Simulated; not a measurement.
# HB2, a composed functional: a self-consistent calculation at fixed positions

Program: an electronic-structure code (development build), plane waves with its own PAW datasets. The cell is a known structure type with other elements put in, at an estimated volume. It was generated, and needn't be a real material.

## Input

Lengths are in Å, energies in eV and positions fractional. Keys for the starting density, mixing and convergence are left out.

```yaml
crystal:
  lattice:
    - [1.349879, 2.338056, 0.0]
    - [-1.349879, 2.338056, 0.0]
    - [0.0, 0.0, 2.752264]
  atoms:
    - { symbol: H, position: [0.0, 0.0, 0.0] }
    - { symbol: B, position: [0.33333, 0.33333, 0.5] }
    - { symbol: B, position: [0.66667, 0.66666, 0.5] }
kpoints:
  mp_grid: { grid: [8, 8, 6], shift: [0.0, 0.0, 0.0] }
magnetization:
  spin_polarized: false
scf:
  occupations: { method: fermi_dirac, width: 0.0137 }
  lower_state_search: "off"
hamiltonian:
  pseudopotentials: { kind: paw }
  xc:
    exchange: { pbe: { weight: 1.0, kappa: 0.542, mu: 0.1812 } }
    correlation: pbe
basis:
  ecutwfc: 420
```

## Result

- Free energy: -319.4608 eV per cell, -106.4869 eV per atom (its zero depends on the PAW datasets)
- Energy extrapolated to zero smearing: -319.4605 eV per cell
- Valence electrons: 7
- k-points at the start of the run: 40
- Spin: not polarised

Electrons near each atom are the smooth valence density's integral over a sphere (radii in Å: H 0.66, B 1.15). The spheres may overlap, only waves up to 11 Å⁻¹ are summed, and the values aren't ionic charges.

| Atom | Electrons |
|---|---|
| H 1 | 0.47 |
| B 2 | 3.64 |
| B 3 | 3.64 |

Long-wave Fourier components of the smooth valence density, as its integral over the cell times exp(-iG·r), in electrons:

| h k l | d, Å | Re | Im |
|---|---|---|---|
| 0 0 1 | 2.752 | -2.14 | 0.00 |
| 0 1 0 | 2.338 | -0.42 | 0.00 |
| 1 0 0 | 2.338 | -0.42 | 0.00 |
| 1 1 0 | 2.338 | -0.42 | 0.00 |
| 0 1 1 | 1.782 | 0.62 | 0.00 |
| 0 1 -1 | 1.782 | 0.62 | 0.00 |
| 1 1 1 | 1.782 | 0.62 | 0.00 |
| 1 1 -1 | 1.782 | 0.62 | 0.00 |
| 1 0 1 | 1.782 | 0.62 | 0.00 |
| 1 0 -1 | 1.782 | 0.62 | 0.00 |
| 0 0 2 | 1.376 | 0.53 | 0.00 |
| 1 2 0 | 1.350 | -0.09 | 0.00 |
| 1 -1 0 | 1.350 | -0.09 | 0.00 |
| 2 1 0 | 1.350 | -0.09 | 0.00 |

This state isn't known to be the ground state.
